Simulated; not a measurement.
# Rh4Si4, PBE: a self-consistent calculation at fixed positions

Program: an electronic-structure code (development build), plane waves with its own PAW datasets. The cell is strained, with displaced atoms. It was generated, and needn't be a real material.

## Input

Lengths are in Å, energies in eV and positions fractional. Keys for the starting density, mixing and convergence are left out.

```yaml
crystal:
  lattice:
    - [4.714917, -0.027853, -0.028664]
    - [-0.027731, 4.624976, 0.041506]
    - [2.197447, 0.032069, 5.013278]
  atoms:
    - { symbol: Rh, position: [0.17111, 0.85147, 0.106893] }
    - { symbol: Rh, position: [0.278257, 0.307325, 0.428368] }
    - { symbol: Rh, position: [0.784633, 0.127119, 0.928142] }
    - { symbol: Rh, position: [0.672201, 0.66798, 0.591858] }
    - { symbol: Si, position: [0.201961, 0.825575, 0.615024] }
    - { symbol: Si, position: [0.28451, 0.37207, 0.893073] }
    - { symbol: Si, position: [0.799405, 0.156659, 0.351163] }
    - { symbol: Si, position: [0.707705, 0.619202, 0.094899] }
kpoints:
  mp_grid: { grid: [4, 4, 4], shift: [0.5, 0.5, 0.5] }
magnetization:
  spin_polarized: false
scf:
  occupations: { method: fermi_dirac }
  lower_state_search: "off"
hamiltonian:
  pseudopotentials: { kind: paw }
  xc: pbe
basis:
  ecutwfc: 420
```

## Result

- Free energy: -28159.8261 eV per cell, -3519.9783 eV per atom (its zero depends on the PAW datasets)
- Energy extrapolated to zero smearing: -28159.8027 eV per cell
- Valence electrons: 84
- k-points at the start of the run: 32
- Spin: not polarised

Electrons near each atom are the smooth valence density's integral over a sphere (radii in Å: Rh 1.40, Si 1.40). The spheres may overlap, only waves up to 11 Å⁻¹ are summed, and the values aren't ionic charges.

| Atom | Electrons |
|---|---|
| Rh 1 | 16.62 |
| Rh 2 | 16.54 |
| Rh 3 | 16.61 |
| Rh 4 | 16.58 |
| Si 5 | 3.76 |
| Si 6 | 3.69 |
| Si 7 | 3.90 |
| Si 8 | 3.67 |

Long-wave Fourier components of the smooth valence density, as its integral over the cell times exp(-iG·r), in electrons:

| h k l | d, Å | Re | Im |
|---|---|---|---|
| 0 0 1 | 5.026 | -0.14 | -1.29 |
| 0 1 0 | 4.624 | 5.28 | 0.33 |
| 1 0 0 | 4.329 | 0.87 | -0.09 |
| 1 0 1 | 4.205 | -6.46 | -0.29 |
| 0 1 1 | 3.434 | 17.5 | -1.53 |
| 0 1 -1 | 3.373 | 20.2 | 3.30 |
| 1 -1 0 | 3.189 | 11.8 | 1.07 |
| 1 1 0 | 3.132 | 6.06 | 0.64 |
| 1 -1 1 | 3.115 | -34.3 | 0.62 |
| 1 1 1 | 3.107 | 31.4 | 4.57 |
| 1 0 -1 | 2.780 | 27.4 | 7.50 |
| 1 0 2 | 2.683 | -1.13 | 1.27 |
| 0 0 2 | 2.513 | 17.1 | -2.95 |
| 1 -1 -1 | 2.406 | -14.0 | -2.09 |

This state isn't known to be the ground state.
